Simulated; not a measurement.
# MnTaBa2O6, r2SCAN +U: a self-consistent calculation at fixed positions

Program: an electronic-structure code (development build), plane waves with its own PAW datasets. The cell is a known structure type with other elements put in, at an estimated volume. It was generated, and needn't be a real material.

## Input

Lengths are in Å, energies in eV and positions fractional. Keys for the starting density, mixing and convergence are left out.

```yaml
crystal:
  lattice:
    - [0.0, 4.00674949, 4.00674949]
    - [4.00674949, 0.0, 4.00674949]
    - [4.00674949, 4.00674949, 0.0]
  atoms:
    - { symbol: Mn, position: [0.0, 0.0, 0.0], spin: 2.8 }
    - { symbol: Ta, position: [0.5, 0.5, 0.5] }
    - { symbol: Ba, position: [0.25, 0.25, 0.25] }
    - { symbol: Ba, position: [0.75, 0.75, 0.75] }
    - { symbol: O, position: [0.748330973, 0.251669027, 0.251669027] }
    - { symbol: O, position: [0.251669027, 0.748330973, 0.748330973] }
    - { symbol: O, position: [0.251669027, 0.748330973, 0.251669027] }
    - { symbol: O, position: [0.748330973, 0.251669027, 0.748330973] }
    - { symbol: O, position: [0.251669027, 0.251669027, 0.748330973] }
    - { symbol: O, position: [0.748330973, 0.748330973, 0.251669027] }
  symmetry: { detect: false, time_reversal: true }
kpoints:
  mp_grid: { grid: [4, 4, 4], shift: [0.0, 0.0, 0.0] }
magnetization:
  spin_polarized: true
scf:
  occupations: { method: fermi_dirac, width: 0.0377 }
hamiltonian:
  pseudopotentials: { kind: paw }
  xc: r2scan
  hubbard:
    projectors: all-electron-ortho-atomic
    sites: [{ species: Mn, l: d, u_eff: 2.51 }]
basis:
  ecutwfc: 500
```

## Result

- Free energy: -29201.9394 eV per cell, -2920.1939 eV per atom (its zero depends on the PAW datasets)
- Energy extrapolated to zero smearing: -29201.9376 eV per cell
- Valence electrons: 84
- k-points at the start of the run: 36
- Spin: collinear
- Total spin moment of the cell: about 4.0 μB

Electrons near each atom are the smooth valence density's integral over a sphere (radii in Å: Mn 1.40, Ta 1.40, Ba 1.40, O 0.95). The spheres may overlap, only waves up to 11 Å⁻¹ are summed, and the values aren't ionic charges. The spin moments are the program's own, from other spheres that don't overlap.

| Atom | Electrons | Spin moment, μB |
|---|---|---|
| Mn 1 | 14.79 | 3.52 |
| Ta 2 | 11.91 | 0.03 |
| Ba 3 | 7.43 | 0.00 |
| Ba 4 | 7.43 | 0.00 |
| O 5 | 5.79 | 0.02 |
| O 6 | 5.79 | 0.02 |
| O 7 | 5.78 | -0.04 |
| O 8 | 5.78 | -0.04 |
| O 9 | 5.79 | 0.00 |
| O 10 | 5.79 | 0.00 |

Eigenvalues of the Hubbard occupation matrices (spin up; spin down):

- Mn 1 3d: 0.56 0.92 0.99 0.99 0.99; 0.07 0.07 0.07 0.17 0.19

Long-wave Fourier components of the smooth valence density, as its integral over the cell times exp(-iG·r), in electrons:

| h k l | d, Å | Re | Im |
|---|---|---|---|
| 0 0 1 | 4.627 | 2.81 | 0.00 |
| 0 1 0 | 4.627 | 2.81 | 0.00 |
| 1 0 0 | 4.627 | 2.81 | 0.00 |
| 1 1 1 | 4.627 | 2.81 | 0.00 |
| 0 1 1 | 4.007 | 19.9 | 0.00 |
| 1 0 1 | 4.007 | 20.0 | 0.00 |
| 1 1 0 | 4.007 | 20.0 | 0.00 |
| 0 1 -1 | 2.833 | 13.2 | 0.00 |
| 1 0 -1 | 2.833 | 13.2 | 0.00 |
| 1 1 2 | 2.833 | 13.2 | 0.00 |
| 1 2 1 | 2.833 | 13.2 | 0.00 |
| 1 -1 0 | 2.833 | 13.2 | 0.00 |
| 2 1 1 | 2.833 | 13.2 | 0.00 |
| 0 1 2 | 2.416 | 4.07 | 0.00 |

This state isn't known to be the ground state.
